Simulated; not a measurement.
# NaFeO2, PBEsol with spin-orbit coupling: a self-consistent calculation at fixed positions

Program: an electronic-structure code (development build), plane waves with its own PAW datasets. The cell is strained, with displaced atoms. It was generated, and needn't be a real material.

## Input

Lengths are in Å, energies in eV and positions fractional. Keys for the starting density, mixing and convergence are left out.

```yaml
crystal:
  lattice:
    - [0.822548, -2.942665, 0.01999]
    - [-0.008574, 1.602373, -2.576391]
    - [4.658284, 2.897727, -0.028718]
  atoms:
    - { symbol: Na, position: [0.962195, 0.993175, 0.963617] }
    - { symbol: Fe, position: [0.532516, 0.543392, 0.489325], spin: 4, spin_axis: [0.2692, -0.96306, 0.00654] }
    - { symbol: O, position: [0.245404, 0.77904, 0.676674] }
    - { symbol: O, position: [0.788339, 0.154567, 0.332181] }
kpoints:
  mp_grid: { grid: [7, 7, 4], shift: [0.5, 0.0, 0.5] }
magnetization:
  noncollinear: true
  spin_orbit: true
scf:
  occupations: { method: fermi_dirac, width: 0.1038 }
hamiltonian:
  pseudopotentials: { kind: paw_fr }
  xc: pbesol
basis:
  ecutwfc: 420
```

## Result

- Free energy: -7046.4308 eV per cell, -1761.6077 eV per atom (its zero depends on the PAW datasets)
- Energy extrapolated to zero smearing: -7046.3830 eV per cell
- Valence electrons: 37
- k-points at the start of the run: 196
- Spin: spinor wavefunctions
- Total spin moment of the cell: about (0.0, -1.0, -0.2) μB

Electrons near each atom are the smooth valence density's integral over a sphere (radii in Å: Na 1.40, Fe 1.40, O 0.95). The spheres may overlap, only waves up to 11 Å⁻¹ are summed, and the values aren't ionic charges. The spin moments are the program's own, under a smooth weight round each atom that overlaps its neighbours', so an atom can show some of a neighbour's spin and they needn't add up to the total.

| Atom | Electrons | Spin moment (x, y, z), μB |
|---|---|---|
| Na 1 | 8.50 | 0.00, 0.00, 0.00 |
| Fe 2 | 16.98 | 0.04, -0.86, -0.14 |
| O 3 | 5.67 | 0.01, -0.11, -0.02 |
| O 4 | 5.75 | 0.01, -0.22, -0.04 |

Long-wave Fourier components of the smooth valence density, as its integral over the cell times exp(-iG·r), in electrons:

| h k l | d, Å | Re | Im |
|---|---|---|---|
| 0 0 1 | 5.193 | -11.5 | 1.03 |
| 1 -1 -1 | 2.612 | -4.48 | -0.11 |
| 0 0 2 | 2.597 | 11.3 | 4.39 |
| 1 0 0 | 2.583 | -3.05 | 3.44 |
| 0 1 0 | 2.565 | -0.78 | 3.69 |
| 1 -1 0 | 2.508 | 9.75 | 4.00 |
| 1 0 -1 | 2.482 | 8.62 | -2.10 |
| 0 1 1 | 2.468 | 8.20 | -1.82 |
| 1 -1 -2 | 2.191 | 20.5 | -3.62 |
| 1 0 1 | 2.175 | 19.4 | 0.57 |
| 0 1 -1 | 2.161 | 18.2 | -3.04 |
| 1 -1 1 | 2.018 | 1.30 | -0.69 |
| 1 0 -2 | 2.004 | 1.68 | 1.43 |
| 0 1 2 | 1.998 | -0.43 | 4.23 |

This state isn't known to be the ground state.
